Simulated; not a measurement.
# Fe2Se2, PBE +U: a self-consistent calculation at fixed positions

Program: an electronic-structure code (development build), plane waves with its own PAW datasets. The cell is a known structure type with other elements put in, at an estimated volume. It was generated, and needn't be a real material.

## Input

Lengths are in Å, energies in eV and positions fractional. Keys for the starting density, mixing and convergence are left out.

```yaml
crystal:
  lattice:
    - [5.31411504, 2.65705752, 2.65705752]
    - [2.65705752, 5.31411504, 2.65705752]
    - [2.65705752, 2.65705752, 5.31411504]
  symmetry: { detect: false, time_reversal: true }
  atoms:
    - { symbol: Fe, position: [0.0, 0.0, 0.0], spin: 4.0 }
    - { symbol: Fe, position: [0.5, 0.5, 0.5], spin: -4.0 }
    - { symbol: Se, position: [0.25, 0.25, 0.25] }
    - { symbol: Se, position: [0.75, 0.75, 0.75] }
kpoints:
  mp_grid: { grid: [6, 6, 6], shift: [0.5, 0.5, 0.5] }
magnetization:
  spin_polarized: true
scf:
  occupations: { method: fermi_dirac, width: 0.0762 }
hamiltonian:
  pseudopotentials: { kind: paw }
  xc: pbe
  hubbard:
    projectors: all-electron-ortho-atomic
    sites: [{ species: Fe, l: d, u_eff: 3.18 }]
basis:
  ecutwfc: 420
```

## Result

- Free energy: -19896.9371 eV per cell, -4974.2343 eV per atom (its zero depends on the PAW datasets)
- Energy extrapolated to zero smearing: -19896.9370 eV per cell
- Valence electrons: 64
- k-points at the start of the run: 108
- Spin: collinear
- Total spin moment of the cell: about 0.0 μB

Electrons near each atom are the smooth valence density's integral over a sphere (radii in Å: Fe 1.40, Se 1.40). The spheres may overlap, only waves up to 11 Å⁻¹ are summed, and the values aren't ionic charges. The spin moments are the program's own, from other spheres that don't overlap.

| Atom | Electrons | Spin moment, μB |
|---|---|---|
| Fe 1 | 15.10 | 3.42 |
| Fe 2 | 15.10 | -3.42 |
| Se 3 | 15.21 | 0.00 |
| Se 4 | 15.21 | 0.00 |

Long-wave Fourier components of the smooth valence density, as the integral over the cell of the density times exp(-iG·r), in electrons:

| h k l | d, Å | Re | Im |
|---|---|---|---|
| 0 1 0 | 3.204 | -0.08 | 0.00 |
| 0 0 1 | 3.204 | 0.08 | 0.00 |
| 2 2 2 | 3.068 | 0.70 | 0.00 |
| 1 1 0 | 3.068 | 0.76 | 0.00 |
| 0 1 1 | 3.068 | 0.82 | 0.00 |
| 1 0 1 | 3.068 | 0.75 | 0.00 |
| 2 1 1 | 2.657 | 41.0 | 0.00 |
| 1 1 2 | 2.657 | 41.0 | 0.00 |
| 1 2 1 | 2.657 | 41.1 | 0.00 |
| 2 2 1 | 2.438 | 0.08 | 0.00 |
| 2 1 2 | 2.438 | -0.08 | 0.00 |
| 2 2 3 | 2.045 | 0.11 | 0.00 |
| 2 3 2 | 2.045 | -0.13 | 0.00 |
| 3 3 2 | 1.879 | 30.3 | 0.00 |

This state isn't known to be the ground state.
